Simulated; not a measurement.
# Si2SrPd2, r2SCAN with spin-orbit coupling: a self-consistent calculation at fixed positions

Program: an electronic-structure code (development build), plane waves with its own PAW datasets. The cell is strained, with displaced atoms. It was generated, and needn't be a real material.

## Input

Lengths are in Å, energies in eV and positions fractional. Keys for the starting density, mixing and convergence are left out.

```yaml
crystal:
  lattice:
    - [0.011234, 4.441209, 0.001716]
    - [4.453305, 0.011234, -0.002239]
    - [2.234834, 2.224256, -5.118798]
  atoms:
    - { symbol: Si, position: [0.310856, 0.321411, 0.318499] }
    - { symbol: Si, position: [0.670346, 0.66915, 0.695096] }
    - { symbol: Sr, position: [0.010871, 0.976541, 0.997113] }
    - { symbol: Pd, position: [0.800005, 0.239275, 0.513332], spin: 1, spin_axis: [0.37173, 0.36997, -0.85143] }
    - { symbol: Pd, position: [0.308778, 0.780431, 0.47607], spin: 1, spin_axis: [0.37173, 0.36997, -0.85143] }
kpoints:
  mp_grid: { grid: [5, 5, 4], shift: [0.0, 0.5, 0.5] }
magnetization:
  noncollinear: true
  spin_orbit: true
scf:
  occupations: { method: fermi_dirac, width: 0.0113 }
hamiltonian:
  pseudopotentials: { kind: paw_fr }
  xc: r2scan
basis:
  ecutwfc: 500
```

## Result

- Free energy: -18788.0359 eV per cell, -3757.6072 eV per atom (its zero depends on the PAW datasets)
- Energy extrapolated to zero smearing: -18788.0353 eV per cell
- Valence electrons: 54
- k-points at the start of the run: 100
- Spin: spinor wavefunctions, with every site's spin moment under 0.01 μB

Electrons near each atom are the smooth valence density's integral over a sphere (radii in Å: Si 1.40, Sr 1.40, Pd 1.40). The spheres may overlap, only waves up to 11 Å⁻¹ are summed, and the values aren't ionic charges.

| Atom | Electrons |
|---|---|
| Si 1 | 3.88 |
| Si 2 | 3.46 |
| Sr 3 | 8.02 |
| Pd 4 | 17.69 |
| Pd 5 | 17.59 |

Long-wave Fourier components of the smooth valence density, as its integral over the cell times exp(-iG·r), in electrons:

| h k l | d, Å | Re | Im |
|---|---|---|---|
| 0 0 1 | 5.119 | -25.2 | -0.81 |
| 0 1 1 | 4.085 | 3.16 | 1.07 |
| 0 1 0 | 4.082 | 7.97 | 0.65 |
| 1 0 0 | 4.075 | 3.74 | -0.26 |
| 1 0 1 | 4.073 | 1.05 | 0.44 |
| 1 1 1 | 3.153 | -15.4 | 9.47 |
| 1 -1 0 | 3.137 | -16.0 | 5.75 |
| 0 1 2 | 2.710 | 3.14 | 0.63 |
| 0 1 -1 | 2.707 | 0.24 | 1.14 |
| 1 0 -1 | 2.707 | 8.26 | -1.32 |
| 1 0 2 | 2.705 | 9.57 | -1.37 |
| 1 1 2 | 2.684 | 23.7 | -6.60 |
| 1 1 0 | 2.684 | 22.3 | -8.07 |
| 1 -1 -1 | 2.676 | 23.3 | -7.53 |

This state isn't known to be the ground state.
